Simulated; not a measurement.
# Ge4Rh2Pb, HSE06: a self-consistent calculation at fixed positions

Program: an electronic-structure code (development build), plane waves with its own PAW datasets. The cell is a known structure type with other elements put in, at an estimated volume. It was generated, and needn't be a real material.

## Input

Lengths are in Å, energies in eV and positions fractional. Keys for the starting density, mixing and convergence are left out.

```yaml
crystal:
  lattice:
    - [0.0, 4.16771891, 0.0]
    - [4.16771891, 0.0, 0.0]
    - [2.08385896, 2.08385896, -6.45142656]
  atoms:
    - { symbol: Ge, position: [0.0, 0.5, 0.0] }
    - { symbol: Ge, position: [0.5, 0.0, 0.0] }
    - { symbol: Rh, position: [0.355, 0.355, 0.29] }
    - { symbol: Rh, position: [0.645, 0.645, 0.71] }
    - { symbol: Pb, position: [0.0, 0.0, 0.0] }
    - { symbol: Ge, position: [0.155, 0.155, 0.69] }
    - { symbol: Ge, position: [0.845, 0.845, 0.31] }
kpoints:
  mp_grid: { grid: [3, 3, 2], shift: [0, 0, 0] }
magnetization:
  spin_polarized: false
scf:
  occupations: { method: fermi_dirac, width: 0.0183 }
hamiltonian:
  pseudopotentials: { kind: paw }
  xc: hse06
basis:
  ecutwfc: 420
```

## Result

The hybrid ran on the mesh above. Its free energy and density were then corrected to a 5×5×3 mesh, by adding the change that a PBE run showed between the two meshes.

- Free energy: -41874.8432 eV per cell, -5982.1205 eV per atom (its zero depends on the PAW datasets)
- Valence electrons: 104
- k-points at the start of the run: 8
- Spin: not polarised

Electrons near each atom are the smooth valence density's integral over a sphere (radii in Å: Ge 1.40, Rh 1.40, Pb 1.40). The spheres may overlap, only waves up to 11 Å⁻¹ are summed, and the values aren't ionic charges.

| Atom | Electrons |
|---|---|
| Ge 1 | 14.27 |
| Ge 2 | 14.27 |
| Rh 3 | 16.28 |
| Rh 4 | 16.28 |
| Pb 5 | 14.68 |
| Ge 6 | 13.62 |
| Ge 7 | 13.62 |

Long-wave Fourier components of the smooth valence density, as its integral over the cell times exp(-iG·r), in electrons:

| h k l | d, Å | Re | Im |
|---|---|---|---|
| 0 0 1 | 6.451 | 20.3 | 0.00 |
| 0 1 0 | 3.966 | 5.85 | 0.00 |
| 1 0 0 | 3.966 | 5.85 | 0.00 |
| 0 1 1 | 3.966 | 5.86 | 0.00 |
| 1 0 1 | 3.966 | 5.86 | 0.00 |
| 0 0 2 | 3.226 | -6.48 | 0.00 |
| 0 1 -1 | 2.993 | 8.35 | 0.00 |
| 1 0 -1 | 2.993 | 8.35 | 0.00 |
| 0 1 2 | 2.993 | 8.35 | 0.00 |
| 1 0 2 | 2.993 | 8.35 | 0.00 |
| 1 1 1 | 2.947 | 28.4 | 0.00 |
| 1 -1 0 | 2.947 | 28.5 | 0.00 |
| 1 1 0 | 2.681 | -22.8 | 0.00 |
| 1 1 2 | 2.681 | -22.8 | 0.00 |

This state isn't known to be the ground state.
